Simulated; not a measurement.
# Tm3SiMn3Ga2, PBE: a self-consistent calculation at fixed positions

Program: an electronic-structure code (development build), plane waves with its own PAW datasets. The cell is disordered. It was generated, and needn't be a real material.

## Input

Lengths are in Å, energies in eV and positions fractional. Keys for the starting density, mixing and convergence are left out.

```yaml
crystal:
  lattice:
    - [5.954644, 0.267038, 0.668675]
    - [0.958706, 5.653789, 0.274945]
    - [-0.132162, 0.6057, 5.329316]
  atoms:
    - { symbol: Tm, position: [0.351465, 0.474695, 0.010648] }
    - { symbol: Tm, position: [0.915921, 0.968712, 0.35474] }
    - { symbol: Tm, position: [0.835591, 0.516538, 0.128365] }
    - { symbol: Si, position: [0.169691, 0.112876, 0.856462] }
    - { symbol: Mn, position: [0.527925, 0.968946, 0.053386] }
    - { symbol: Mn, position: [0.103501, 0.486673, 0.573347] }
    - { symbol: Mn, position: [0.628368, 0.652977, 0.598728] }
    - { symbol: Ga, position: [0.317083, 0.101536, 0.442549] }
    - { symbol: Ga, position: [0.762424, 0.216667, 0.766175] }
kpoints:
  mp_grid: { grid: [3, 3, 4], shift: [0.0, 0.0, 0.5] }
magnetization:
  spin_polarized: false
scf:
  occupations: { method: fermi_dirac }
  lower_state_search: "off"
hamiltonian:
  pseudopotentials: { kind: paw }
  xc: pbe
basis:
  ecutwfc: 420
```

## Result

- Free energy: -58628.3955 eV per cell, -6514.2662 eV per atom (its zero depends on the PAW datasets)
- Energy extrapolated to zero smearing: -58627.7399 eV per cell
- Valence electrons: 144
- k-points at the start of the run: 18
- Spin: not polarised

Electrons near each atom are the smooth valence density's integral over a sphere (radii in Å: Tm 1.40, Si 1.40, Mn 1.40, Ga 1.40). The spheres may overlap, only waves up to 11 Å⁻¹ are summed, and the values aren't ionic charges.

| Atom | Electrons |
|---|---|
| Tm 1 | 21.03 |
| Tm 2 | 21.01 |
| Tm 3 | 21.05 |
| Si 4 | 3.56 |
| Mn 5 | 14.48 |
| Mn 6 | 14.42 |
| Mn 7 | 14.24 |
| Ga 8 | 12.24 |
| Ga 9 | 12.25 |

Long-wave Fourier components of the smooth valence density, as its integral over the cell times exp(-iG·r), in electrons:

| h k l | d, Å | Re | Im |
|---|---|---|---|
| 1 0 0 | 5.847 | 1.51 | 13.8 |
| 0 1 0 | 5.553 | -14.3 | -4.69 |
| 0 0 1 | 5.291 | 3.55 | -12.8 |
| 1 1 0 | 4.513 | -13.4 | 2.24 |
| 0 1 1 | 4.127 | -11.9 | -17.7 |
| 1 0 1 | 4.046 | -18.4 | -11.1 |
| 1 0 -1 | 3.811 | -25.8 | 12.7 |
| 1 1 1 | 3.740 | 3.64 | 13.5 |
| 1 -1 0 | 3.670 | 7.88 | 8.20 |
| 0 1 -1 | 3.590 | -27.4 | 7.90 |
| 1 1 -1 | 3.192 | -0.32 | -1.49 |
| 1 -1 -1 | 3.095 | -1.50 | 13.0 |
| 1 -1 1 | 2.942 | -28.5 | -8.15 |
| 2 0 0 | 2.924 | -7.76 | 25.7 |

This state isn't known to be the ground state.
